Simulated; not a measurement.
# Y2O2Cl2, PBEsol: a self-consistent calculation at fixed positions

Program: an electronic-structure code (development build), plane waves with its own PAW datasets. The cell is strained, with displaced atoms. It was generated, and needn't be a real material.

## Input

Lengths are in Å, energies in eV and positions fractional. Keys for the starting density, mixing and convergence are left out.

```yaml
crystal:
  lattice:
    - [3.931419, -0.007294, -0.023113]
    - [-0.007294, 3.895513, 0.030098]
    - [-0.039067, 0.050873, 6.643266]
  atoms:
    - { symbol: "Y", position: [0.044556, 0.46772, 0.191754] }
    - { symbol: "Y", position: [0.490151, 0.037623, 0.807958] }
    - { symbol: O, position: [0.987392, 0.983845, 0.998885] }
    - { symbol: O, position: [0.480038, 0.539006, 0.991251] }
    - { symbol: Cl, position: [0.966392, 0.500592, 0.634623] }
    - { symbol: Cl, position: [0.526997, 0.017604, 0.370931] }
kpoints:
  mp_grid: { grid: [5, 5, 3], shift: [0.5, 0.5, 0.0] }
magnetization:
  spin_polarized: false
scf:
  occupations: { method: fermi_dirac }
  lower_state_search: "off"
hamiltonian:
  pseudopotentials: { kind: paw }
  xc: pbesol
basis:
  ecutwfc: 420
```

## Result

- Free energy: -10846.3222 eV per cell, -1807.7204 eV per atom (its zero depends on the PAW datasets)
- Energy extrapolated to zero smearing: -10846.3222 eV per cell
- Valence electrons: 48
- k-points at the start of the run: 38
- Spin: not polarised

Electrons near each atom are the smooth valence density's integral over a sphere (radii in Å: Y 1.40, O 0.95, Cl 1.28). The spheres may overlap, only waves up to 11 Å⁻¹ are summed, and the values aren't ionic charges.

| Atom | Electrons |
|---|---|
| Y 1 | 8.87 |
| Y 2 | 8.88 |
| O 3 | 5.66 |
| O 4 | 5.67 |
| Cl 5 | 6.26 |
| Cl 6 | 6.26 |

Long-wave Fourier components of the smooth valence density, as the integral over the cell of the density times exp(-iG·r), in electrons:

| h k l | d, Å | Re | Im |
|---|---|---|---|
| 0 0 1 | 6.642 | 9.85 | 0.53 |
| 1 0 0 | 3.931 | -0.26 | -0.74 |
| 0 1 0 | 3.895 | 0.05 | -1.68 |
| 1 0 -1 | 3.401 | 1.39 | 3.16 |
| 0 1 1 | 3.383 | -0.20 | 5.62 |
| 1 0 1 | 3.366 | -1.22 | -7.13 |
| 0 1 -1 | 3.338 | 0.24 | -3.44 |
| 0 0 2 | 3.321 | 0.41 | 0.60 |
| 1 -1 0 | 2.772 | -6.66 | 1.80 |
| 1 1 0 | 2.762 | -6.96 | 1.67 |
| 1 -1 -1 | 2.576 | 5.10 | 2.02 |
| 1 1 1 | 2.553 | 9.02 | 0.69 |
| 1 0 -2 | 2.552 | 0.44 | 12.0 |
| 1 1 -1 | 2.548 | 7.88 | 0.30 |

This state isn't known to be the ground state.
